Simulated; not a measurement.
# F2S2La2Cu2, r2SCAN: a self-consistent calculation at fixed positions

Program: an electronic-structure code (development build), plane waves with its own PAW datasets. The cell is a known structure type with other elements put in, at an estimated volume. It was generated, and needn't be a real material.

## Input

Lengths are in Å, energies in eV and positions fractional. Keys for the starting density, mixing and convergence are left out.

```yaml
crystal:
  lattice:
    - [4.08773548, 0.0, 0.0]
    - [0.0, 4.08773548, 0.0]
    - [0.0, 0.0, 8.71241892]
  atoms:
    - { symbol: F, position: [0.25, 0.75, 0.0] }
    - { symbol: F, position: [0.75, 0.25, 0.0] }
    - { symbol: S, position: [0.25, 0.25, 0.661] }
    - { symbol: S, position: [0.75, 0.75, 0.339] }
    - { symbol: La, position: [0.25, 0.25, 0.1478] }
    - { symbol: La, position: [0.75, 0.75, 0.8522] }
    - { symbol: Cu, position: [0.25, 0.75, 0.5], spin: 1.0 }
    - { symbol: Cu, position: [0.75, 0.25, 0.5], spin: -1.0 }
kpoints:
  mp_grid: { grid: [5, 5, 2], shift: [0.5, 0.5, 0.5] }
magnetization:
  spin_polarized: true
scf:
  occupations: { method: fermi_dirac }
hamiltonian:
  pseudopotentials: { kind: paw }
  xc: r2scan
basis:
  ecutwfc: 500
```

## Result

- Free energy: -29232.0114 eV per cell, -3654.0014 eV per atom (its zero depends on the PAW datasets)
- Energy extrapolated to zero smearing: -29231.9320 eV per cell
- Valence electrons: 86
- k-points at the start of the run: 6
- Spin: collinear
- Total spin moment of the cell: about -1.7 μB

Electrons near each atom are the smooth valence density's integral over a sphere (radii in Å: F 0.96, S 1.32, La 1.40, Cu 1.40). The spheres may overlap, only waves up to 11 Å⁻¹ are summed, and the values aren't ionic charges. The spin moments are the program's own, from other spheres that don't overlap.

| Atom | Electrons | Spin moment, μB |
|---|---|---|
| F 1 | 6.81 | -0.04 |
| F 2 | 6.81 | -0.04 |
| S 3 | 5.37 | -0.04 |
| S 4 | 5.37 | -0.04 |
| La 5 | 8.27 | -0.21 |
| La 6 | 8.27 | -0.21 |
| Cu 7 | 18.41 | -0.04 |
| Cu 8 | 18.41 | -0.04 |

Long-wave Fourier components of the smooth valence density, as its integral over the cell times exp(-iG·r), in electrons:

| h k l | d, Å | Re | Im |
|---|---|---|---|
| 0 0 1 | 8.712 | -17.6 | 0.00 |
| 0 0 2 | 4.356 | 38.2 | 0.00 |
| 0 1 1 | 3.701 | -2.63 | 0.00 |
| 0 1 -1 | 3.701 | 2.63 | 0.00 |
| 1 0 1 | 3.701 | -2.63 | 0.00 |
| 1 0 -1 | 3.701 | 2.63 | 0.00 |
| 0 1 2 | 2.981 | -12.2 | 0.00 |
| 0 1 -2 | 2.981 | 12.2 | 0.00 |
| 1 0 2 | 2.981 | -12.2 | 0.00 |
| 1 0 -2 | 2.981 | 12.2 | 0.00 |
| 0 0 3 | 2.904 | -20.2 | 0.00 |
| 1 1 0 | 2.890 | 26.9 | 0.00 |
| 1 -1 0 | 2.890 | -26.9 | 0.00 |
| 1 1 1 | 2.743 | -19.4 | 0.00 |

This state isn't known to be the ground state.
